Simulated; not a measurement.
# Sc3SnB, HSE06: a self-consistent calculation at fixed positions

Program: an electronic-structure code (development build), plane waves with its own PAW datasets. The cell is strained, with displaced atoms. It was generated, and needn't be a real material.

## Input

Lengths are in Å, energies in eV and positions fractional. Keys for the starting density, mixing and convergence are left out.

```yaml
crystal:
  lattice:
    - [4.404863, 0.031623, 0.056487]
    - [0.031623, 4.39371, 0.114338]
    - [0.056487, 0.114338, 4.51195]
  atoms:
    - { symbol: Sc, position: [0.003923, 0.519411, 0.500359] }
    - { symbol: Sc, position: [0.501757, 0.0035, 0.4962] }
    - { symbol: Sc, position: [0.497089, 0.493992, 0.999721] }
    - { symbol: Sn, position: [0.012661, 0.008887, 0.997974] }
    - { symbol: B, position: [0.493652, 0.498983, 0.499455] }
kpoints:
  mp_grid: { grid: [3, 3, 3], shift: [0, 0, 0] }
magnetization:
  spin_polarized: false
scf:
  occupations: { method: fermi_dirac, width: 0.0326 }
hamiltonian:
  pseudopotentials: { kind: paw }
  xc: hse06
basis:
  ecutwfc: 420
```

## Result

The hybrid ran on the mesh above. Its free energy and density were then corrected to a 4×4×4 mesh, by adding the change that a PBE run showed between the two meshes.

- Free energy: -12595.0472 eV per cell, -2519.0094 eV per atom (its zero depends on the PAW datasets)
- Valence electrons: 50
- k-points at the start of the run: 14
- Spin: not polarised

Electrons near each atom are the smooth valence density's integral over a sphere (radii in Å: Sc 1.40, Sn 1.40, B 1.15). The spheres may overlap, only waves up to 11 Å⁻¹ are summed, and the values aren't ionic charges.

| Atom | Electrons |
|---|---|
| Sc 1 | 9.81 |
| Sc 2 | 9.81 |
| Sc 3 | 9.75 |
| Sn 4 | 12.46 |
| B 5 | 3.24 |

Long-wave Fourier components of the smooth valence density, as its integral over the cell times exp(-iG·r), in electrons:

| h k l | d, Å | Re | Im |
|---|---|---|---|
| 0 0 1 | 4.506 | 0.09 | -0.04 |
| 1 0 0 | 4.404 | 0.06 | -1.22 |
| 0 1 0 | 4.389 | 0.12 | -0.10 |
| 0 1 1 | 3.228 | 3.84 | -1.46 |
| 1 0 1 | 3.189 | 3.83 | -0.36 |
| 1 1 0 | 3.130 | 3.72 | 0.46 |
| 1 0 -1 | 3.111 | 3.69 | -0.90 |
| 1 -1 0 | 3.088 | 3.69 | -0.95 |
| 0 1 -1 | 3.067 | 3.59 | -1.26 |
| 1 1 1 | 2.638 | 22.7 | -1.51 |
| 1 -1 -1 | 2.570 | 22.2 | 0.07 |
| 1 -1 1 | 2.526 | 21.8 | 0.47 |
| 1 1 -1 | 2.508 | 21.6 | -1.84 |
| 0 0 2 | 2.253 | 20.9 | 0.38 |

This state isn't known to be the ground state.
